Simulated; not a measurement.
# Zn2, HSE06: a self-consistent calculation at fixed positions

Program: an electronic-structure code (development build), plane waves with its own PAW datasets. The cell is a known structure type with other elements put in, at an estimated volume. It was generated, and needn't be a real material.

## Input

Lengths are in Å, energies in eV and positions fractional. Keys for the starting density, mixing and convergence are left out.

```yaml
crystal:
  lattice:
    - [0.0, 2.593049, 2.593049]
    - [2.593049, 0.0, 2.593049]
    - [2.593049, 2.593049, 0.0]
  atoms:
    - { symbol: Zn, position: [0.0, 0.0, 0.0] }
    - { symbol: Zn, position: [0.25, 0.25, 0.25] }
kpoints:
  mp_grid: { grid: [4, 4, 4], shift: [0, 0, 0] }
magnetization:
  spin_polarized: false
scf:
  occupations: { method: fermi_dirac }
hamiltonian:
  pseudopotentials: { kind: paw }
  xc: hse06
basis:
  ecutwfc: 420
```

## Result

The hybrid ran on the mesh above. Its free energy and density were then corrected to a 6×6×6 mesh, by adding the change that a PBE run showed between the two meshes.

- Free energy: -6635.9094 eV per cell, -3317.9547 eV per atom (its zero depends on the PAW datasets)
- Valence electrons: 24
- k-points at the start of the run: 8
- Spin: not polarised

Electrons near each atom are the smooth valence density's integral over a sphere (radii in Å: Zn 1.40). The spheres may overlap, only waves up to 11 Å⁻¹ are summed, and the values aren't ionic charges.

| Atom | Electrons |
|---|---|
| Zn 1 | 11.60 |
| Zn 2 | 11.60 |

Long-wave Fourier components of the smooth valence density, as its integral over the cell times exp(-iG·r), in electrons:

| h k l | d, Å | Re | Im |
|---|---|---|---|
| 0 0 1 | 2.994 | 8.40 | -8.40 |
| 0 1 0 | 2.994 | 8.40 | -8.40 |
| 1 0 0 | 2.994 | 8.40 | -8.40 |
| 1 1 1 | 2.994 | 8.40 | 8.40 |
| 1 2 1 | 1.834 | 11.9 | 0.00 |
| 2 1 1 | 1.834 | 11.9 | 0.00 |
| 0 1 -1 | 1.834 | 11.9 | 0.00 |
| 1 0 -1 | 1.834 | 11.9 | 0.00 |
| 1 1 2 | 1.834 | 11.9 | 0.00 |
| 1 -1 0 | 1.834 | 11.9 | 0.00 |
| 0 1 2 | 1.564 | 5.07 | 5.07 |
| 0 2 1 | 1.564 | 5.07 | 5.07 |
| 1 0 2 | 1.564 | 5.07 | 5.07 |
| 1 1 -1 | 1.564 | 5.07 | -5.07 |

This state isn't known to be the ground state.
